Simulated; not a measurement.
# N12Eu4, r2SCAN: a self-consistent calculation at fixed positions

Program: an electronic-structure code (development build), plane waves with its own PAW datasets. The cell is disordered. It was generated, and needn't be a real material.

## Input

Lengths are in Å, energies in eV and positions fractional. Keys for the starting density, mixing and convergence are left out.

```yaml
crystal:
  lattice:
    - [7.19661, -0.524114, 0.220622]
    - [0.201933, 6.236268, 0.133151]
    - [0.729014, 1.580024, 6.228153]
  atoms:
    - { symbol: "N", position: [0.843094, 0.593542, 0.421519] }
    - { symbol: "N", position: [0.996501, 0.399015, 0.604923] }
    - { symbol: "N", position: [0.06259, 0.940743, 0.056392] }
    - { symbol: "N", position: [0.5796, 0.506145, 0.825103] }
    - { symbol: "N", position: [0.945552, 0.135841, 0.844999] }
    - { symbol: "N", position: [0.25388, 0.173206, 0.042783] }
    - { symbol: "N", position: [0.819255, 0.401546, 0.862153] }
    - { symbol: "N", position: [0.151235, 0.674478, 0.035267] }
    - { symbol: "N", position: [0.185904, 0.389367, 0.199384] }
    - { symbol: "N", position: [0.198406, 0.063615, 0.76198] }
    - { symbol: "N", position: [0.894474, 0.56166, 0.066978] }
    - { symbol: "N", position: [0.062191, 0.368944, 0.952465] }
    - { symbol: Eu, position: [0.547146, 0.391986, 0.280762] }
    - { symbol: Eu, position: [0.568308, 0.048289, 0.844055] }
    - { symbol: Eu, position: [0.932565, 0.044357, 0.426507] }
    - { symbol: Eu, position: [0.292448, 0.691262, 0.61477] }
kpoints:
  mp_grid: { grid: [3, 3, 3], shift: [0.5, 0.5, 0.0] }
magnetization:
  spin_polarized: false
scf:
  occupations: { method: fermi_dirac, width: 0.0863 }
hamiltonian:
  pseudopotentials: { kind: paw }
  xc: r2scan
total_charge: -1
basis:
  ecutwfc: 500
```

## Result

- Free energy: -39668.7328 eV per cell, -2479.2958 eV per atom (its zero depends on the PAW datasets)
- Energy extrapolated to zero smearing: -39668.4896 eV per cell
- Valence electrons: 129
- k-points at the start of the run: 14
- Spin: not polarised

Electrons near each atom are the smooth valence density's integral over a sphere (radii in Å: N 1.02, Eu 1.40). The spheres may overlap, only waves up to 11 Å⁻¹ are summed, and the values aren't ionic charges.

| Atom | Electrons |
|---|---|
| N 1 | 4.36 |
| N 2 | 4.42 |
| N 3 | 4.44 |
| N 4 | 4.46 |
| N 5 | 4.48 |
| N 6 | 4.43 |
| N 7 | 4.45 |
| N 8 | 4.43 |
| N 9 | 4.50 |
| N 10 | 4.44 |
| N 11 | 4.37 |
| N 12 | 4.44 |
| Eu 13 | 14.65 |
| Eu 14 | 14.66 |
| Eu 15 | 14.63 |
| Eu 16 | 14.65 |

Long-wave Fourier components of the smooth valence density, as its integral over the cell times exp(-iG·r), in electrons:

| h k l | d, Å | Re | Im |
|---|---|---|---|
| 1 0 0 | 7.142 | 9.47 | -3.46 |
| 0 0 1 | 6.168 | 4.82 | 8.80 |
| 0 1 0 | 5.995 | -4.19 | -14.5 |
| 0 1 1 | 5.051 | -5.59 | 2.58 |
| 1 0 1 | 5.029 | 2.36 | -6.88 |
| 1 -1 0 | 4.774 | -4.65 | 0.34 |
| 1 1 0 | 4.428 | 18.3 | 0.47 |
| 1 0 -1 | 4.375 | -7.44 | 2.86 |
| 1 1 1 | 4.225 | -11.9 | -7.14 |
| 1 -1 -1 | 4.029 | 6.62 | 14.4 |
| 0 1 -1 | 3.806 | 6.38 | -21.4 |
| 2 0 0 | 3.571 | 14.3 | -4.98 |
| 1 -1 1 | 3.564 | -17.6 | -34.7 |
| 2 0 1 | 3.297 | 3.54 | -27.3 |

This state isn't known to be the ground state.
